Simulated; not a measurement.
# Cu2Sc2F4, a composed functional: a self-consistent calculation at fixed positions

Program: an electronic-structure code (development build), plane waves with its own PAW datasets. The cell is a known structure type with other elements put in, at an estimated volume. It was generated, and needn't be a real material.

## Input

Lengths are in Å, energies in eV and positions fractional. Keys for the starting density, mixing and convergence are left out.

```yaml
crystal:
  lattice:
    - [3.376971, 0.0, 0.0]
    - [-1.688485, 2.924543, 0.0]
    - [0.0, 0.0, 11.964017]
  atoms:
    - { symbol: Cu, position: [0.3333, 0.6667, 0.25] }
    - { symbol: Cu, position: [0.6666, 0.3333, 0.75] }
    - { symbol: Sc, position: [0.0, 0.0, 0.0] }
    - { symbol: Sc, position: [0.0, 0.0, 0.5] }
    - { symbol: F, position: [0.3333, 0.6667, 0.08955] }
    - { symbol: F, position: [0.6666, 0.3333, 0.58955] }
    - { symbol: F, position: [0.3333, 0.6667, 0.41045] }
    - { symbol: F, position: [0.6667, 0.3334, 0.91045] }
kpoints:
  mp_grid: { grid: [6, 6, 2], shift: [0.0, 0.0, 0.0] }
magnetization:
  spin_polarized: false
scf:
  occupations: { method: fermi_dirac, width: 0.0837 }
  lower_state_search: "off"
hamiltonian:
  pseudopotentials: { kind: paw }
  xc: { exchange: { b88: 0.18, slater: 0.82 }, correlation: vwn5 }
basis:
  ecutwfc: 420
```

## Result

- Free energy: -20552.4135 eV per cell, -2569.0517 eV per atom (its zero depends on the PAW datasets)
- Energy extrapolated to zero smearing: -20552.3147 eV per cell
- Valence electrons: 88
- k-points at the start of the run: 40
- Spin: not polarised

Electrons near each atom are the smooth valence density's integral over a sphere (radii in Å: Cu 1.40, Sc 1.40, F 0.96). The spheres may overlap, only waves up to 11 Å⁻¹ are summed, and the values aren't ionic charges.

| Atom | Electrons |
|---|---|
| Cu 1 | 18.52 |
| Cu 2 | 18.52 |
| Sc 3 | 9.71 |
| Sc 4 | 9.70 |
| F 5 | 6.75 |
| F 6 | 6.75 |
| F 7 | 6.75 |
| F 8 | 6.75 |

Long-wave Fourier components of the smooth valence density, as its integral over the cell times exp(-iG·r), in electrons:

| h k l | d, Å | Re | Im |
|---|---|---|---|
| 0 0 2 | 5.982 | -5.72 | 0.00 |
| 0 0 4 | 2.991 | 28.6 | 0.00 |
| 0 1 0 | 2.925 | -12.6 | 0.00 |
| 1 0 0 | 2.925 | -12.6 | -0.01 |
| 1 -1 0 | 2.925 | -12.6 | -0.01 |
| 0 1 1 | 2.841 | 34.2 | 0.00 |
| 0 1 -1 | 2.841 | -34.2 | 0.00 |
| 1 0 1 | 2.841 | -34.2 | -0.01 |
| 1 0 -1 | 2.841 | 34.2 | 0.01 |
| 1 -1 1 | 2.841 | 34.2 | 0.01 |
| 1 -1 -1 | 2.841 | -34.2 | -0.01 |
| 0 1 2 | 2.627 | 20.6 | 0.00 |
| 0 1 -2 | 2.627 | 20.6 | 0.00 |
| 1 0 2 | 2.627 | 20.6 | 0.01 |

This state isn't known to be the ground state.
